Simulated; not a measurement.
# Ta2As4, r2SCAN: a self-consistent calculation at fixed positions

Program: an electronic-structure code (development build), plane waves with its own PAW datasets. The cell is a known structure type with other elements put in, at an estimated volume. It was generated, and needn't be a real material.

## Input

Lengths are in Å, energies in eV and positions fractional. Keys for the starting density, mixing and convergence are left out.

```yaml
crystal:
  lattice:
    - [0.0, 5.315582, 0.0]
    - [6.555573, -2.657791, 0.0]
    - [2.838437, 0.0, -6.059408]
  atoms:
    - { symbol: Ta, position: [0.818, 0.636, 0.631] }
    - { symbol: Ta, position: [0.182, 0.364, 0.369] }
    - { symbol: As, position: [0.145, 0.29, 0.895] }
    - { symbol: As, position: [0.855, 0.71, 0.105] }
    - { symbol: As, position: [0.524, 0.048, 0.743] }
    - { symbol: As, position: [0.476, 0.952, 0.257] }
kpoints:
  mp_grid: { grid: [4, 3, 3], shift: [0.0, 0.0, 0.0] }
magnetization:
  spin_polarized: false
scf:
  occupations: { method: tetrahedron }
  lower_state_search: "off"
hamiltonian:
  pseudopotentials: { kind: paw }
  xc: r2scan
basis:
  ecutwfc: 500
```

## Result

- Free energy: -39332.5990 eV per cell, -6555.4332 eV per atom (its zero depends on the PAW datasets)
- Valence electrons: 86
- k-points at the start of the run: 19
- Spin: not polarised

Electrons near each atom are the smooth valence density's integral over a sphere (radii in Å: Ta 1.40, As 1.40). The spheres may overlap, only waves up to 11 Å⁻¹ are summed, and the values aren't ionic charges.

| Atom | Electrons |
|---|---|
| Ta 1 | 10.43 |
| Ta 2 | 10.43 |
| As 3 | 13.53 |
| As 4 | 13.53 |
| As 5 | 13.45 |
| As 6 | 13.45 |

Long-wave Fourier components of the smooth valence density, as its integral over the cell times exp(-iG·r), in electrons:

| h k l | d, Å | Re | Im |
|---|---|---|---|
| 0 0 1 | 6.059 | 5.56 | 0.00 |
| 0 1 0 | 5.936 | 4.93 | 0.00 |
| 0 1 1 | 5.588 | 15.0 | 0.00 |
| 1 0 0 | 4.852 | -1.58 | 0.00 |
| 1 -1 0 | 4.852 | -1.57 | 0.00 |
| 1 0 1 | 4.155 | 4.27 | 0.00 |
| 1 -1 -1 | 4.155 | 4.29 | 0.00 |
| 0 1 -1 | 3.553 | -9.86 | 0.00 |
| 1 0 -1 | 3.503 | 9.92 | 0.00 |
| 1 -1 1 | 3.503 | 9.94 | 0.00 |
| 0 1 2 | 3.331 | 9.10 | 0.00 |
| 1 1 1 | 3.313 | -6.43 | 0.00 |
| 1 -2 -1 | 3.313 | -6.47 | 0.00 |
| 0 2 1 | 3.269 | 1.71 | 0.00 |

This state isn't known to be the ground state.
